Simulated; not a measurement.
# Nb2O4Ca2, a composed functional: a self-consistent calculation at fixed positions

Program: an electronic-structure code (development build), plane waves with its own PAW datasets. The cell is a known structure type with other elements put in, then strained and with its atoms displaced. It was generated, and needn't be a real material.

## Input

Lengths are in Å, energies in eV and positions fractional. Keys for the starting density, mixing and convergence are left out.

```yaml
crystal:
  lattice:
    - [3.017656, -0.003367, -0.028132]
    - [-1.511744, 2.564056, 0.000876]
    - [-0.110882, -0.060029, 11.595398]
  atoms:
    - { symbol: Nb, position: [0.603066, 0.268103, 0.244824] }
    - { symbol: Nb, position: [0.335346, 0.645303, 0.755803] }
    - { symbol: O, position: [0.319333, 0.621187, 0.123216] }
    - { symbol: O, position: [0.664827, 0.288312, 0.650405] }
    - { symbol: O, position: [0.323396, 0.637272, 0.36396] }
    - { symbol: O, position: [0.674604, 0.33956, 0.841742] }
    - { symbol: Ca, position: [0.97751, 0.037638, 0.001854] }
    - { symbol: Ca, position: [0.007261, 0.008966, 0.513524] }
kpoints:
  mp_grid: { grid: [7, 7, 2], shift: [0.0, 0.5, 0.5] }
magnetization:
  spin_polarized: false
scf:
  occupations: { method: fermi_dirac }
  lower_state_search: "off"
hamiltonian:
  pseudopotentials: { kind: paw }
  xc: { exchange: { slater: 0.63, rpw86: 0.37 }, correlation: pbe }
basis:
  ecutwfc: 420
```

## Result

- Free energy: -14738.1783 eV per cell, -1842.2723 eV per atom (its zero depends on the PAW datasets)
- Energy extrapolated to zero smearing: -14738.1139 eV per cell
- Valence electrons: 70
- k-points at the start of the run: 49
- Spin: not polarised

Electrons near each atom are the smooth valence density's integral over a sphere (radii in Å: Nb 1.40, O 0.95, Ca 1.40). The spheres may overlap, only waves up to 11 Å⁻¹ are summed, and the values aren't ionic charges.

| Atom | Electrons |
|---|---|
| Nb 1 | 11.61 |
| Nb 2 | 12.29 |
| O 3 | 5.74 |
| O 4 | 5.79 |
| O 5 | 5.67 |
| O 6 | 5.88 |
| Ca 7 | 9.12 |
| Ca 8 | 8.94 |

Long-wave Fourier components of the smooth valence density, as its integral over the cell times exp(-iG·r), in electrons:

| h k l | d, Å | Re | Im |
|---|---|---|---|
| 0 0 1 | 11.593 | 0.99 | 1.83 |
| 0 0 2 | 5.797 | -9.41 | -1.77 |
| 0 0 3 | 3.865 | -0.91 | -2.58 |
| 0 0 4 | 2.898 | 8.94 | -4.22 |
| 1 -1 0 | 2.603 | -3.04 | 3.60 |
| 1 0 0 | 2.597 | -4.79 | -1.25 |
| 0 1 0 | 2.562 | -2.79 | -3.90 |
| 1 0 -1 | 2.546 | 2.56 | -0.69 |
| 1 -1 -1 | 2.546 | -0.32 | 2.71 |
| 1 -1 1 | 2.534 | 0.68 | 0.98 |
| 1 0 1 | 2.523 | -2.79 | 1.71 |
| 0 1 -1 | 2.507 | -1.43 | 0.58 |
| 0 1 1 | 2.496 | -0.90 | -1.48 |
| 1 0 -2 | 2.389 | 16.5 | 0.39 |

This state isn't known to be the ground state.
